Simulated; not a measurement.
# Y2Br2Mo2O8, r2SCAN: a self-consistent calculation at fixed positions

Program: an electronic-structure code (development build), plane waves with its own PAW datasets. The cell is a known structure type with other elements put in, at an estimated volume. It was generated, and needn't be a real material.

## Input

Lengths are in Å, energies in eV and positions fractional. Keys for the starting density, mixing and convergence are left out.

```yaml
crystal:
  lattice:
    - [5.16926997, 3.65580441, 0.0]
    - [5.16926997, -3.65580441, 0.0]
    - [2.03652042, 0.0, -6.60748659]
  atoms:
    - { symbol: "Y", position: [0.22105, 0.22105, 0.88962] }
    - { symbol: "Y", position: [0.77895, 0.77895, 0.11038] }
    - { symbol: Br, position: [0.00979, 0.00979, 0.23778] }
    - { symbol: Br, position: [0.99021, 0.99021, 0.76222] }
    - { symbol: Mo, position: [0.36315, 0.36315, 0.2692] }
    - { symbol: Mo, position: [0.63685, 0.63685, 0.7308] }
    - { symbol: O, position: [0.2958, 0.2958, 0.5338] }
    - { symbol: O, position: [0.7042, 0.7042, 0.4662] }
    - { symbol: O, position: [0.4583, 0.4583, 0.797] }
    - { symbol: O, position: [0.5417, 0.5417, 0.203] }
    - { symbol: O, position: [0.50958, 0.88778, 0.8468] }
    - { symbol: O, position: [0.11222, 0.49042, 0.1532] }
    - { symbol: O, position: [0.49042, 0.11222, 0.1532] }
    - { symbol: O, position: [0.88778, 0.50958, 0.8468] }
kpoints:
  mp_grid: { grid: [3, 3, 3], shift: [0.5, 0.5, 0.5] }
magnetization:
  spin_polarized: false
scf:
  occupations: { method: gaussian, width: 0.1135 }
  lower_state_search: "off"
hamiltonian:
  pseudopotentials: { kind: paw }
  xc: r2scan
basis:
  ecutwfc: 500
```

## Result

- Free energy: -27804.9646 eV per cell, -1986.0689 eV per atom (its zero depends on the PAW datasets)
- Energy extrapolated to zero smearing: -27804.9646 eV per cell
- Valence electrons: 112
- k-points at the start of the run: 10
- Spin: not polarised

Electrons near each atom are the smooth valence density's integral over a sphere (radii in Å: Y 1.40, Br 1.40, Mo 1.40, O 0.95). The spheres may overlap, only waves up to 11 Å⁻¹ are summed, and the values aren't ionic charges.

| Atom | Electrons |
|---|---|
| Y 1 | 8.79 |
| Y 2 | 8.79 |
| Br 3 | 6.21 |
| Br 4 | 6.21 |
| Mo 5 | 14.18 |
| Mo 6 | 14.18 |
| O 7 | 5.76 |
| O 8 | 5.76 |
| O 9 | 5.76 |
| O 10 | 5.76 |
| O 11 | 5.77 |
| O 12 | 5.77 |
| O 13 | 5.77 |
| O 14 | 5.77 |

Long-wave Fourier components of the smooth valence density, as its integral over the cell times exp(-iG·r), in electrons:

| h k l | d, Å | Re | Im |
|---|---|---|---|
| 0 0 1 | 6.607 | 17.0 | 0.00 |
| 0 1 0 | 5.877 | -17.2 | 0.00 |
| 1 0 0 | 5.877 | -17.2 | 0.00 |
| 1 1 0 | 4.940 | -24.5 | 0.00 |
| 1 0 1 | 4.832 | -5.05 | 0.00 |
| 0 1 1 | 4.832 | -5.05 | 0.00 |
| 1 1 1 | 4.671 | 18.7 | 0.00 |
| 0 1 -1 | 4.053 | 10.3 | 0.00 |
| 1 0 -1 | 4.053 | 10.3 | 0.00 |
| 1 -1 0 | 3.656 | 43.6 | 0.00 |
| 1 1 -1 | 3.494 | -28.5 | 0.00 |
| 0 0 2 | 3.304 | -26.2 | 0.00 |
| 1 1 2 | 3.219 | -4.50 | 0.00 |
| 1 -1 1 | 3.199 | -6.92 | 0.00 |

This state isn't known to be the ground state.
